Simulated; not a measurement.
# PdAu3, PBE: a self-consistent calculation at fixed positions

Program: an electronic-structure code (development build), plane waves with its own PAW datasets. The cell is a known structure type with other elements put in, at an estimated volume. It was generated, and needn't be a real material.

## Input

Lengths are in Å, energies in eV and positions fractional. Keys for the starting density, mixing and convergence are left out.

```yaml
crystal:
  lattice:
    - [4.021041, 0.0, 0.0]
    - [0.0, 4.021041, 0.0]
    - [0.0, 0.0, 4.021041]
  atoms:
    - { symbol: Pd, position: [0.0, 0.0, 0.0], spin: 1, spin_axis: [1.0, 0.0, 0.0] }
    - { symbol: Au, position: [0.0, 0.5, 0.5] }
    - { symbol: Au, position: [0.5, 0.0, 0.5] }
    - { symbol: Au, position: [0.5, 0.5, 0.0] }
kpoints:
  mp_grid: { grid: [5, 5, 5], shift: [0.5, 0.5, 0.5] }
magnetization:
  noncollinear: true
  spin_orbit: false
  spin_spiral: { q: [0.0, 0.0, 0.0] }
scf:
  occupations: { method: fermi_dirac, width: 0.0162 }
hamiltonian:
  pseudopotentials: { kind: paw }
  xc: pbe
basis:
  ecutwfc: 420
```

## Result

- Free energy: -46421.0897 eV per cell, -11605.2724 eV per atom (its zero depends on the PAW datasets)
- Energy extrapolated to zero smearing: -46421.0895 eV per cell
- Valence electrons: 75
- k-points at the start of the run: 10
- Spin: spinor wavefunctions, with every site's spin moment under 0.01 μB

Electrons near each atom are the smooth valence density's integral over a sphere (radii in Å: Pd 1.40, Au 1.40). The spheres may overlap, only waves up to 11 Å⁻¹ are summed, and the values aren't ionic charges.

| Atom | Electrons |
|---|---|
| Pd 1 | 17.33 |
| Au 2 | 17.92 |
| Au 3 | 17.92 |
| Au 4 | 17.92 |

Long-wave Fourier components of the smooth valence density, as its integral over the cell times exp(-iG·r), in electrons:

| h k l | d, Å | Re | Im |
|---|---|---|---|
| 0 0 1 | 4.021 | -0.32 | 0.00 |
| 0 1 0 | 4.021 | -0.32 | 0.00 |
| 1 0 0 | 4.021 | -0.32 | 0.00 |
| 1 1 1 | 2.321 | 35.5 | 0.00 |
| 1 1 -1 | 2.321 | 35.5 | 0.00 |
| 1 -1 1 | 2.321 | 35.5 | 0.00 |
| 1 -1 -1 | 2.321 | 35.5 | 0.00 |
| 0 0 2 | 2.010 | 28.9 | 0.00 |
| 0 2 0 | 2.010 | 28.9 | 0.00 |
| 2 0 0 | 2.010 | 28.9 | 0.00 |
| 0 1 2 | 1.798 | 0.43 | 0.00 |
| 0 1 -2 | 1.798 | 0.43 | 0.00 |
| 0 2 1 | 1.798 | 0.43 | 0.00 |
| 0 2 -1 | 1.798 | 0.43 | 0.00 |

This state isn't known to be the ground state.
